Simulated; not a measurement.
# Rb2SnBr6, PBE with spin-orbit coupling: a self-consistent calculation at fixed positions

Program: an electronic-structure code (development build), plane waves with its own PAW datasets. The cell is a known structure type with other elements put in, at an estimated volume. It was generated, and needn't be a real material.

## Input

Lengths are in Å, energies in eV and positions fractional. Keys for the starting density, mixing and convergence are left out.

```yaml
crystal:
  lattice:
    - [0.0, 5.162322, 5.162322]
    - [5.162322, 0.0, 5.162322]
    - [5.162322, 5.162322, 0.0]
  atoms:
    - { symbol: Rb, position: [0.25, 0.25, 0.25] }
    - { symbol: Rb, position: [0.75, 0.75, 0.75] }
    - { symbol: Sn, position: [0.0, 0.0, 0.0] }
    - { symbol: Br, position: [0.76, 0.24, 0.24] }
    - { symbol: Br, position: [0.24, 0.76, 0.24] }
    - { symbol: Br, position: [0.24, 0.76, 0.76] }
    - { symbol: Br, position: [0.76, 0.24, 0.76] }
    - { symbol: Br, position: [0.24, 0.24, 0.76] }
    - { symbol: Br, position: [0.76, 0.76, 0.24] }
kpoints:
  mp_grid: { grid: [3, 3, 3], shift: [0.0, 0.0, 0.0] }
magnetization:
  noncollinear: true
  spin_orbit: true
scf:
  occupations: { method: fermi_dirac }
hamiltonian:
  pseudopotentials: { kind: paw_fr }
  xc: pbe
basis:
  ecutwfc: 420
```

## Result

- Free energy: -29273.1100 eV per cell, -3252.5678 eV per atom (its zero depends on the PAW datasets)
- Energy extrapolated to zero smearing: -29273.1099 eV per cell
- Valence electrons: 74
- k-points at the start of the run: 4
- Spin: spinor wavefunctions, with every site's spin moment under 0.01 μB

Electrons near each atom are the smooth valence density's integral over a sphere (radii in Å: Rb 1.40, Sn 1.40, Br 1.40). The spheres may overlap, only waves up to 11 Å⁻¹ are summed, and the values aren't ionic charges.

| Atom | Electrons |
|---|---|
| Rb 1 | 7.44 |
| Rb 2 | 7.44 |
| Sn 3 | 12.56 |
| Br 4 | 6.17 |
| Br 5 | 6.17 |
| Br 6 | 6.17 |
| Br 7 | 6.17 |
| Br 8 | 6.17 |
| Br 9 | 6.17 |

Long-wave Fourier components of the smooth valence density, as its integral over the cell times exp(-iG·r), in electrons:

| h k l | d, Å | Re | Im |
|---|---|---|---|
| 0 0 1 | 5.961 | 13.9 | 0.00 |
| 0 1 0 | 5.961 | 13.9 | 0.00 |
| 1 0 0 | 5.961 | 13.9 | 0.00 |
| 1 1 1 | 5.961 | 13.9 | 0.00 |
| 0 1 1 | 5.162 | 8.47 | 0.00 |
| 1 0 1 | 5.162 | 8.47 | 0.00 |
| 1 1 0 | 5.162 | 8.47 | 0.00 |
| 0 1 -1 | 3.650 | 11.9 | 0.00 |
| 1 0 -1 | 3.650 | 11.9 | 0.00 |
| 1 1 2 | 3.650 | 11.9 | 0.00 |
| 1 -1 0 | 3.650 | 11.9 | 0.00 |
| 1 2 1 | 3.650 | 11.9 | 0.00 |
| 2 1 1 | 3.650 | 11.9 | 0.00 |
| 0 1 2 | 3.113 | 7.93 | 0.00 |

This state isn't known to be the ground state.
